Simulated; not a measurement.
# TmH2, PBE: a self-consistent calculation at fixed positions

Program: an electronic-structure code (development build), plane waves with its own PAW datasets. The cell is strained, with displaced atoms. It was generated, and needn't be a real material.

## Input

Lengths are in Å, energies in eV and positions fractional. Keys for the starting density, mixing and convergence are left out.

```yaml
crystal:
  lattice:
    - [0.013918, 2.726269, 2.689462]
    - [2.576495, 0.109222, 2.594159]
    - [2.60362, 2.658091, 0.082096]
  atoms:
    - { symbol: Tm, position: [0.003808, 0.009275, 0.993047] }
    - { symbol: H, position: [0.242042, 0.251375, 0.265238] }
    - { symbol: H, position: [0.75137, 0.754561, 0.746549] }
kpoints:
  mp_grid: { grid: [6, 6, 6], shift: [0.5, 0.0, 0.0] }
magnetization:
  spin_polarized: false
scf:
  occupations: { method: fermi_dirac }
  lower_state_search: "off"
hamiltonian:
  pseudopotentials: { kind: paw }
  xc: pbe
basis:
  ecutwfc: 420
```

## Result

- Free energy: -12944.9008 eV per cell, -4314.9669 eV per atom (its zero depends on the PAW datasets)
- Energy extrapolated to zero smearing: -12944.7151 eV per cell
- Valence electrons: 25
- k-points at the start of the run: 108
- Spin: not polarised

Electrons near each atom are the smooth valence density's integral over a sphere (radii in Å: Tm 1.40, H 0.66). The spheres may overlap, only waves up to 11 Å⁻¹ are summed, and the values aren't ionic charges.

| Atom | Electrons |
|---|---|
| Tm 1 | 20.91 |
| H 2 | 0.69 |
| H 3 | 0.69 |

Long-wave Fourier components of the smooth valence density, as its integral over the cell times exp(-iG·r), in electrons:

| h k l | d, Å | Re | Im |
|---|---|---|---|
| 1 1 1 | 3.087 | 16.1 | -0.62 |
| 1 0 0 | 3.066 | 16.0 | -0.38 |
| 0 0 1 | 2.962 | 15.6 | 0.68 |
| 0 1 0 | 2.921 | 15.5 | -0.90 |
| 1 0 1 | 2.633 | 13.2 | 0.31 |
| 1 1 0 | 2.596 | 13.0 | -1.19 |
| 0 1 1 | 2.583 | 13.0 | -0.13 |
| 2 1 1 | 1.915 | 12.1 | -0.71 |
| 1 1 2 | 1.859 | 11.7 | -0.01 |
| 1 0 -1 | 1.837 | 11.5 | -0.67 |
| 1 -1 0 | 1.829 | 11.4 | 0.40 |
| 1 2 1 | 1.826 | 11.4 | -1.07 |
| 0 1 -1 | 1.789 | 11.1 | -1.04 |
| 2 1 2 | 1.620 | 9.08 | -0.17 |

This state isn't known to be the ground state.
